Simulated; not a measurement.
# Mg3Ge6, a composed functional: a self-consistent calculation at fixed positions

Program: an electronic-structure code (development build), plane waves with its own PAW datasets. The cell is a known structure type with other elements put in, then strained and with its atoms displaced. It was generated, and needn't be a real material.

## Input

Lengths are in Å, energies in eV and positions fractional. Keys for the starting density, mixing and convergence are left out.

```yaml
crystal:
  lattice:
    - [3.31322, 5.699982, 0.098885]
    - [-3.492811, 5.803668, 0.087191]
    - [0.007095, 0.065178, 4.023033]
  atoms:
    - { symbol: Mg, position: [0.225759, 0.75756, 0.490379] }
    - { symbol: Mg, position: [0.780488, 0.974206, 0.488125] }
    - { symbol: Mg, position: [0.025228, 0.270504, 0.497376] }
    - { symbol: Ge, position: [0.948607, 0.030273, 0.961298] }
    - { symbol: Ge, position: [0.335815, 0.322747, 0.521939] }
    - { symbol: Ge, position: [0.686639, 0.663229, 0.539687] }
    - { symbol: Ge, position: [0.612352, 0.40515, 0.024934] }
    - { symbol: Ge, position: [0.452182, 0.946855, 0.020443] }
    - { symbol: Ge, position: [0.028604, 0.567233, 0.958711] }
kpoints:
  mp_grid: { grid: [3, 3, 5], shift: [0.5, 0.5, 0.0] }
magnetization:
  spin_polarized: false
scf:
  occupations: { method: fermi_dirac, width: 0.0655 }
  lower_state_search: "off"
hamiltonian:
  pseudopotentials: { kind: paw }
  xc: { exchange: { rpbe: 0.1, b88: 0.9 }, correlation: pbe }
basis:
  ecutwfc: 420
```

## Result

- Free energy: -31603.4848 eV per cell, -3511.4983 eV per atom (its zero depends on the PAW datasets)
- Energy extrapolated to zero smearing: -31603.4590 eV per cell
- Valence electrons: 114
- k-points at the start of the run: 23
- Spin: not polarised

Electrons near each atom are the smooth valence density's integral over a sphere (radii in Å: Mg 1.40, Ge 1.40). The spheres may overlap, only waves up to 11 Å⁻¹ are summed, and the values aren't ionic charges.

| Atom | Electrons |
|---|---|
| Mg 1 | 9.11 |
| Mg 2 | 9.43 |
| Mg 3 | 9.34 |
| Ge 4 | 13.27 |
| Ge 5 | 13.07 |
| Ge 6 | 13.12 |
| Ge 7 | 12.79 |
| Ge 8 | 12.76 |
| Ge 9 | 12.88 |

Long-wave Fourier components of the smooth valence density, as its integral over the cell times exp(-iG·r), in electrons:

| h k l | d, Å | Re | Im |
|---|---|---|---|
| 0 1 0 | 5.936 | -1.58 | 0.78 |
| 1 0 0 | 5.777 | 3.27 | 5.46 |
| 1 1 0 | 5.747 | -3.11 | 1.65 |
| 0 0 1 | 4.021 | -2.18 | 5.49 |
| 1 -1 0 | 3.402 | 7.64 | 3.66 |
| 1 2 0 | 3.384 | 13.2 | -4.40 |
| 0 1 1 | 3.350 | 3.46 | -3.15 |
| 1 1 1 | 3.346 | 8.17 | -4.64 |
| 1 0 1 | 3.332 | 0.33 | 11.1 |
| 0 1 -1 | 3.309 | 6.52 | 1.58 |
| 2 1 0 | 3.295 | 12.7 | 13.2 |
| 1 0 -1 | 3.270 | 1.73 | 0.29 |
| 1 1 -1 | 3.246 | 10.8 | 1.14 |
| 0 2 0 | 2.968 | 9.05 | 7.93 |

This state isn't known to be the ground state.
